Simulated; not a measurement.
# Cl2Y2, a composed functional: a self-consistent calculation at fixed positions

Program: an electronic-structure code (development build), plane waves with its own PAW datasets. The cell matches entry 4344519 of the Crystallography Open Database, at 0.998 times its volume per atom.

## Input

Lengths are in Å, energies in eV and positions fractional. Keys for the starting density, mixing and convergence are left out.

```yaml
crystal:
  lattice:
    - [3.750154, 0.0, 0.0]
    - [-1.875077, 3.247732, 0.0]
    - [0.0, -2.165151, 9.169754]
  atoms:
    - { symbol: Cl, position: [0.3883, 0.7766, 0.1649] }
    - { symbol: Cl, position: [0.6117, 0.2234, 0.8351] }
    - { symbol: "Y", position: [0.21683, 0.43366, 0.65049] }
    - { symbol: "Y", position: [0.78317, 0.56634, 0.34951] }
kpoints:
  mp_grid: { grid: [4, 4, 1], shift: [0, 0, 0] }
magnetization:
  spin_polarized: false
scf:
  occupations: { method: fermi_dirac }
hamiltonian:
  pseudopotentials: { kind: paw }
  xc: { exchange: pbe, correlation: pbe, exx: { coeff: 0.153 } }
basis:
  ecutwfc: 420
```

## Result

The hybrid ran on the mesh above. Its free energy and density were then corrected to a 6×6×2 mesh, by adding the change that a PBE run showed between the two meshes.

- Free energy: -9866.0406 eV per cell, -2466.5101 eV per atom (its zero depends on the PAW datasets)
- Valence electrons: 36
- k-points at the start of the run: 7
- Spin: not polarised

Electrons near each atom are the smooth valence density's integral over a sphere (radii in Å: Cl 1.28, Y 1.40). The spheres may overlap, only waves up to 11 Å⁻¹ are summed, and the values aren't ionic charges.

| Atom | Electrons |
|---|---|
| Cl 1 | 6.27 |
| Cl 2 | 6.27 |
| Y 3 | 8.80 |
| Y 4 | 8.80 |

Long-wave Fourier components of the smooth valence density, as its integral over the cell times exp(-iG·r), in electrons:

| h k l | d, Å | Re | Im |
|---|---|---|---|
| 0 0 1 | 9.170 | -5.03 | 0.00 |
| 0 0 2 | 4.585 | -9.48 | 0.00 |
| 0 1 -1 | 3.225 | -3.56 | 0.00 |
| 1 0 0 | 3.225 | -3.56 | 0.00 |
| 1 -1 0 | 3.225 | -3.56 | 0.00 |
| 0 1 0 | 3.161 | -8.79 | 0.00 |
| 1 0 -1 | 3.161 | -8.75 | 0.00 |
| 1 -1 1 | 3.161 | -8.75 | 0.00 |
| 0 0 3 | 3.057 | 2.89 | 0.00 |
| 1 0 1 | 2.937 | 0.31 | 0.00 |
| 1 -1 -1 | 2.937 | 0.31 | 0.00 |
| 0 1 -2 | 2.937 | 0.36 | 0.00 |
| 0 1 1 | 2.797 | 14.2 | 0.00 |
| 1 0 -2 | 2.797 | 14.1 | 0.00 |

This state isn't known to be the ground state.
